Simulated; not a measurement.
# Mn2As2, PBE +U: a self-consistent calculation at fixed positions

Program: an electronic-structure code (development build), plane waves with its own PAW datasets. The cell is a known structure type with other elements put in, at an estimated volume. It was generated, and needn't be a real material.

## Input

Lengths are in Å, energies in eV and positions fractional. Keys for the starting density, mixing and convergence are left out.

```yaml
crystal:
  lattice:
    - [5.18982827, 2.59491414, 2.59491414]
    - [2.59491414, 5.18982827, 2.59491414]
    - [2.59491414, 2.59491414, 5.18982827]
  atoms:
    - { symbol: Mn, position: [0.0, 0.0, 0.0], spin: 4.0 }
    - { symbol: Mn, position: [0.5, 0.5, 0.5], spin: 4.0 }
    - { symbol: As, position: [0.25, 0.25, 0.25] }
    - { symbol: As, position: [0.75, 0.75, 0.75] }
kpoints:
  mp_grid: { grid: [6, 6, 6], shift: [0.5, 0.5, 0.5] }
magnetization:
  spin_polarized: true
scf:
  occupations: { method: fermi_dirac }
hamiltonian:
  pseudopotentials: { kind: paw }
  xc: pbe
  hubbard:
    projectors: all-electron-ortho-atomic
    sites: [{ species: Mn, l: d, u_eff: 6.53 }]
basis:
  ecutwfc: 420
```

## Result

- Free energy: -17505.9894 eV per cell, -4376.4974 eV per atom (its zero depends on the PAW datasets)
- Energy extrapolated to zero smearing: -17505.9684 eV per cell
- Valence electrons: 60
- k-points at the start of the run: 28
- Spin: collinear
- Total spin moment of the cell: about 8.2 μB

Electrons near each atom are the smooth valence density's integral over a sphere (radii in Å: Mn 1.40, As 1.40). The spheres may overlap, only waves up to 11 Å⁻¹ are summed, and the values aren't ionic charges. The spin moments are the program's own, from other spheres that don't overlap.

| Atom | Electrons | Spin moment, μB |
|---|---|---|
| Mn 1 | 14.16 | 4.31 |
| Mn 2 | 14.16 | 4.31 |
| As 3 | 14.27 | -0.31 |
| As 4 | 14.27 | -0.31 |

Long-wave Fourier components of the smooth valence density, as its integral over the cell times exp(-iG·r), in electrons:

| h k l | d, Å | Re | Im |
|---|---|---|---|
| 2 2 2 | 2.996 | 0.40 | 0.00 |
| 0 1 1 | 2.996 | 0.39 | 0.00 |
| 1 0 1 | 2.996 | 0.39 | 0.00 |
| 1 1 0 | 2.996 | 0.39 | 0.00 |
| 1 1 2 | 2.595 | 36.8 | 0.00 |
| 1 2 1 | 2.595 | 36.8 | 0.00 |
| 2 1 1 | 2.595 | 36.8 | 0.00 |
| 3 2 3 | 1.835 | 26.7 | 0.00 |
| 2 3 3 | 1.835 | 26.7 | 0.00 |
| 3 3 2 | 1.835 | 26.7 | 0.00 |
| 0 1 -1 | 1.835 | 26.7 | 0.00 |
| 1 0 -1 | 1.835 | 26.7 | 0.00 |
| 1 -1 0 | 1.835 | 26.7 | 0.00 |
| 3 3 4 | 1.565 | 0.55 | 0.00 |

This state isn't known to be the ground state.
